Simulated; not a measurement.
# YbP2Ni2, PBE: a self-consistent calculation at fixed positions

Program: an electronic-structure code (development build), plane waves with its own PAW datasets. The cell is strained, with displaced atoms. It was generated, and needn't be a real material.

## Input

Lengths are in Å, energies in eV and positions fractional. Keys for the starting density, mixing and convergence are left out.

```yaml
crystal:
  lattice:
    - [-0.009954, 3.795403, -0.023663]
    - [3.863269, -0.009954, 0.076898]
    - [1.833125, 1.921506, -4.725969]
  atoms:
    - { symbol: Yb, position: [0.994725, 0.993329, 0.002642] }
    - { symbol: P, position: [0.361024, 0.375318, 0.251655] }
    - { symbol: P, position: [0.630269, 0.644762, 0.751418] }
    - { symbol: Ni, position: [0.742006, 0.23829, 0.507891] }
    - { symbol: Ni, position: [0.243444, 0.743127, 0.508448] }
kpoints:
  mp_grid: { grid: [5, 5, 4], shift: [0.0, 0.0, 0.0] }
magnetization:
  spin_polarized: false
scf:
  occupations: { method: fermi_dirac, width: 0.057 }
  lower_state_search: "off"
hamiltonian:
  pseudopotentials: { kind: paw }
  xc: pbe
basis:
  ecutwfc: 420
```

## Result

- Free energy: -26990.4429 eV per cell, -5398.0886 eV per atom (its zero depends on the PAW datasets)
- Energy extrapolated to zero smearing: -26990.4216 eV per cell
- Valence electrons: 70
- k-points at the start of the run: 51
- Spin: not polarised

Electrons near each atom are the smooth valence density's integral over a sphere (radii in Å: Yb 1.40, P 1.39, Ni 1.38). The spheres may overlap, only waves up to 11 Å⁻¹ are summed, and the values aren't ionic charges.

| Atom | Electrons |
|---|---|
| Yb 1 | 22.21 |
| P 2 | 5.02 |
| P 3 | 5.12 |
| Ni 4 | 18.27 |
| Ni 5 | 18.27 |

Long-wave Fourier components of the smooth valence density, as its integral over the cell times exp(-iG·r), in electrons:

| h k l | d, Å | Re | Im |
|---|---|---|---|
| 0 0 1 | 4.750 | -11.7 | 1.31 |
| 0 1 0 | 3.627 | 15.3 | 1.01 |
| 1 0 1 | 3.539 | 14.6 | 0.23 |
| 0 1 1 | 3.529 | 13.9 | 0.72 |
| 1 0 0 | 3.510 | 14.6 | 0.50 |
| 1 -1 0 | 2.713 | -7.78 | 0.46 |
| 1 1 1 | 2.700 | -7.80 | -0.61 |
| 0 1 -1 | 2.497 | 15.8 | 0.72 |
| 1 0 2 | 2.446 | 15.4 | 0.02 |
| 1 0 -1 | 2.417 | 15.6 | 0.76 |
| 0 1 2 | 2.402 | 15.7 | 0.00 |
| 1 -1 1 | 2.394 | 37.9 | -1.90 |
| 0 0 2 | 2.375 | 35.7 | -2.88 |
| 1 1 0 | 2.367 | 37.3 | 3.54 |

This state isn't known to be the ground state.
